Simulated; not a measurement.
# Cu2O6C2H4, a composed functional: a self-consistent calculation at fixed positions

Program: an electronic-structure code (development build), plane waves with its own PAW datasets. The cell is a slab in vacuum. It was generated, and needn't be a real material.

## Input

Lengths are in Å, energies in eV and positions fractional. Keys for the starting density, mixing and convergence are left out.

```yaml
crystal:
  lattice:
    - [5.644169, 0.0, 0.0]
    - [0.043915, -7.003828, 0.0]
    - [0.0, 0.0, 10.395421]
  atoms:
    - { symbol: Cu, position: [0.510445, 0.481635, 0.075009], spin: 1.0 }
    - { symbol: Cu, position: [0.008347, 0.479326, 0.077819], spin: 1.0 }
    - { symbol: O, position: [0.262253, 0.368712, 0.260758] }
    - { symbol: O, position: [0.759994, 0.509744, 0.197377] }
    - { symbol: O, position: [0.563065, 0.219581, 0.054398] }
    - { symbol: O, position: [0.060249, 0.750565, 0.099017] }
    - { symbol: O, position: [0.435103, 0.746941, 0.097162] }
    - { symbol: O, position: [0.947158, 0.220735, 0.054599] }
    - { symbol: C, position: [0.753314, 0.143315, 0.049543] }
    - { symbol: C, position: [0.25832, 0.815476, 0.100645] }
    - { symbol: H, position: [0.753089, 0.994045, 0.0467] }
    - { symbol: H, position: [0.258949, 0.968092, 0.103756] }
    - { symbol: H, position: [0.259437, 0.250058, 0.244175] }
    - { symbol: H, position: [0.761792, 0.614568, 0.214321] }
kpoints:
  mp_grid: { grid: [3, 3, 1], shift: [0.0, 0.5, 0.0] }
magnetization:
  spin_polarized: true
scf:
  occupations: { method: gaussian, width: 0.0168 }
hamiltonian:
  pseudopotentials: { kind: paw }
  xc:
    exchange: { pbe: { weight: 1.0, kappa: 0.707, mu: 0.1739 } }
    correlation: pbesol
basis:
  ecutwfc: 420
```

## Result

- Free energy: -17160.2035 eV per cell, -1225.7288 eV per atom (its zero depends on the PAW datasets)
- Energy extrapolated to zero smearing: -17160.2024 eV per cell
- Valence electrons: 86
- k-points at the start of the run: 5
- Spin: collinear
- Total spin moment of the cell: about 2.0 μB

Electrons near each atom are the smooth valence density's integral over a sphere (radii in Å: Cu 1.40, O 0.95, C 1.06, H 0.66). The spheres may overlap, only waves up to 11 Å⁻¹ are summed, and the values aren't ionic charges. The spin moments are the program's own, from other spheres that don't overlap.

| Atom | Electrons | Spin moment, μB |
|---|---|---|
| Cu 1 | 18.97 | 0.42 |
| Cu 2 | 18.99 | 0.48 |
| O 3 | 5.75 | 0.12 |
| O 4 | 6.03 | 0.07 |
| O 5 | 6.07 | 0.04 |
| O 6 | 6.05 | 0.03 |
| O 7 | 6.25 | 0.02 |
| O 8 | 6.03 | 0.04 |
| C 9 | 6.06 | 0.00 |
| C 10 | 6.61 | 0.00 |
| H 11 | 0.93 | 0.01 |
| H 12 | 0.91 | 0.00 |
| H 13 | 1.43 | 0.00 |
| H 14 | 1.81 | 0.00 |

Long-wave Fourier components of the smooth valence density, as its integral over the cell times exp(-iG·r), in electrons:

| h k l | d, Å | Re | Im |
|---|---|---|---|
| 0 0 1 | 10.395 | 63.2 | -45.4 |
| 0 1 0 | 7.004 | -38.4 | -7.81 |
| 0 1 1 | 5.809 | -28.0 | 18.7 |
| 0 1 -1 | 5.809 | -23.5 | -27.3 |
| 1 0 0 | 5.644 | 0.05 | -0.16 |
| 0 0 2 | 5.198 | 24.8 | -54.2 |
| 1 0 1 | 4.960 | -2.39 | 3.07 |
| 1 0 -1 | 4.960 | 2.56 | 3.54 |
| 1 1 0 | 4.408 | 7.26 | -1.10 |
| 1 -1 0 | 4.381 | -7.24 | -0.96 |
| 0 1 2 | 4.174 | -3.76 | 21.0 |
| 0 1 -2 | 4.174 | -8.50 | -28.6 |
| 1 1 1 | 4.058 | 8.92 | -1.40 |
| 1 1 -1 | 4.058 | 12.6 | -0.92 |

This state isn't known to be the ground state.
